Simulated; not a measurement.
# F3Ba, a composed functional: a self-consistent calculation at fixed positions

Program: an electronic-structure code (development build), plane waves with its own PAW datasets. The cell is a known structure type with other elements put in, at an estimated volume. It was generated, and needn't be a real material.

## Input

Lengths are in Å, energies in eV and positions fractional. Keys for the starting density, mixing and convergence are left out.

```yaml
crystal:
  lattice:
    - [0.0, 3.902786, 0.0]
    - [3.902786, 0.0, 0.0]
    - [1.951393, 1.951393, -3.404712]
  atoms:
    - { symbol: F, position: [0.25, 0.75, 0.5] }
    - { symbol: F, position: [0.75, 0.25, 0.5] }
    - { symbol: Ba, position: [0.0, 0.0, 0.0] }
    - { symbol: F, position: [0.5, 0.5, 0.0] }
kpoints:
  mp_grid: { grid: [5, 5, 5], shift: [0.0, 0.0, 0.5] }
magnetization:
  spin_polarized: false
scf:
  occupations: { method: fermi_dirac }
  lower_state_search: "off"
hamiltonian:
  pseudopotentials: { kind: paw }
  xc:
    exchange: { pbe: { weight: 1.0, kappa: 0.494, mu: 0.2722 } }
    correlation: pbesol
basis:
  ecutwfc: 420
```

## Result

- Free energy: -8432.3773 eV per cell, -2108.0943 eV per atom (its zero depends on the PAW datasets)
- Energy extrapolated to zero smearing: -8432.2920 eV per cell
- Valence electrons: 31
- k-points at the start of the run: 18
- Spin: not polarised

Electrons near each atom are the smooth valence density's integral over a sphere (radii in Å: F 0.96, Ba 1.40). The spheres may overlap, only waves up to 11 Å⁻¹ are summed, and the values aren't ionic charges.

| Atom | Electrons |
|---|---|
| F 1 | 6.63 |
| F 2 | 6.63 |
| Ba 3 | 7.44 |
| F 4 | 6.56 |

Long-wave Fourier components of the smooth valence density, as its integral over the cell times exp(-iG·r), in electrons:

| h k l | d, Å | Re | Im |
|---|---|---|---|
| 0 0 1 | 3.405 | -1.55 | 0.00 |
| 0 1 0 | 3.386 | -1.52 | 0.00 |
| 0 1 1 | 3.386 | -1.52 | 0.00 |
| 1 0 0 | 3.386 | -1.52 | 0.00 |
| 1 0 1 | 3.386 | -1.52 | 0.00 |
| 1 1 1 | 2.760 | -2.30 | 0.00 |
| 1 -1 0 | 2.760 | -2.30 | 0.00 |
| 1 1 0 | 2.144 | 14.2 | 0.00 |
| 1 1 2 | 2.144 | 14.2 | 0.00 |
| 1 -1 1 | 2.144 | 14.2 | 0.00 |
| 1 -1 -1 | 2.144 | 14.2 | 0.00 |
| 0 1 2 | 1.962 | -3.00 | 0.00 |
| 0 1 -1 | 1.962 | -3.00 | 0.00 |
| 1 0 2 | 1.962 | -3.00 | 0.00 |

This state isn't known to be the ground state.
